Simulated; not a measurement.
# Pt6Tm2, a composed functional: a self-consistent calculation at fixed positions

Program: an electronic-structure code (development build), plane waves with its own PAW datasets. The cell is a known structure type with other elements put in, at an estimated volume. It was generated, and needn't be a real material.

## Input

Lengths are in Å, energies in eV and positions fractional. Keys for the starting density, mixing and convergence are left out.

```yaml
crystal:
  lattice:
    - [5.80357, 0.0, 0.0]
    - [0.0, 4.877693, 0.0]
    - [0.0, 0.0, 4.744875]
  atoms:
    - { symbol: Pt, position: [0.0, 0.5, 0.345] }
    - { symbol: Pt, position: [0.5, 0.0, 0.655] }
    - { symbol: Pt, position: [0.25, 0.0, 0.155] }
    - { symbol: Pt, position: [0.75, 0.0, 0.155] }
    - { symbol: Pt, position: [0.75, 0.5, 0.845] }
    - { symbol: Pt, position: [0.25, 0.5, 0.845] }
    - { symbol: Tm, position: [0.0, 0.0, 0.655] }
    - { symbol: Tm, position: [0.5, 0.5, 0.345] }
kpoints:
  mp_grid: { grid: [3, 4, 4], shift: [0.0, 0.0, 0.0] }
magnetization:
  spin_polarized: false
scf:
  occupations: { method: fermi_dirac }
  lower_state_search: "off"
hamiltonian:
  pseudopotentials: { kind: paw }
  xc:
    exchange: { pbe: { weight: 1.0, kappa: 1.26, mu: 0.2145 } }
    correlation: { pbe: { weight: 1.0, beta: 0.0816 } }
basis:
  ecutwfc: 420
```

## Result

- Free energy: -100910.1828 eV per cell, -12613.7728 eV per atom (its zero depends on the PAW datasets)
- Energy extrapolated to zero smearing: -100909.7082 eV per cell
- Valence electrons: 154
- k-points at the start of the run: 18
- Spin: not polarised

Electrons near each atom are the smooth valence density's integral over a sphere (radii in Å: Pt 1.40, Tm 1.40). The spheres may overlap, only waves up to 11 Å⁻¹ are summed, and the values aren't ionic charges.

| Atom | Electrons |
|---|---|
| Pt 1 | 17.02 |
| Pt 2 | 17.02 |
| Pt 3 | 17.02 |
| Pt 4 | 17.02 |
| Pt 5 | 17.02 |
| Pt 6 | 17.02 |
| Tm 7 | 21.19 |
| Tm 8 | 21.19 |

Long-wave Fourier components of the smooth valence density, as its integral over the cell times exp(-iG·r), in electrons:

| h k l | d, Å | Re | Im |
|---|---|---|---|
| 0 0 1 | 4.745 | -5.35 | 0.00 |
| 1 1 0 | 3.734 | 9.55 | 0.00 |
| 1 -1 0 | 3.734 | 9.55 | 0.00 |
| 1 0 1 | 3.673 | 0.00 | 7.89 |
| 1 0 -1 | 3.673 | 0.00 | -7.89 |
| 0 1 1 | 3.401 | 0.00 | 7.92 |
| 0 1 -1 | 3.401 | 0.00 | -7.92 |
| 1 1 1 | 2.934 | -5.48 | 0.00 |
| 1 1 -1 | 2.934 | -5.48 | 0.00 |
| 1 -1 1 | 2.934 | -5.48 | 0.00 |
| 1 -1 -1 | 2.934 | -5.48 | 0.00 |
| 2 0 0 | 2.902 | 9.86 | 0.00 |
| 2 0 1 | 2.475 | -45.2 | 0.00 |
| 2 0 -1 | 2.475 | -45.2 | 0.00 |

This state isn't known to be the ground state.
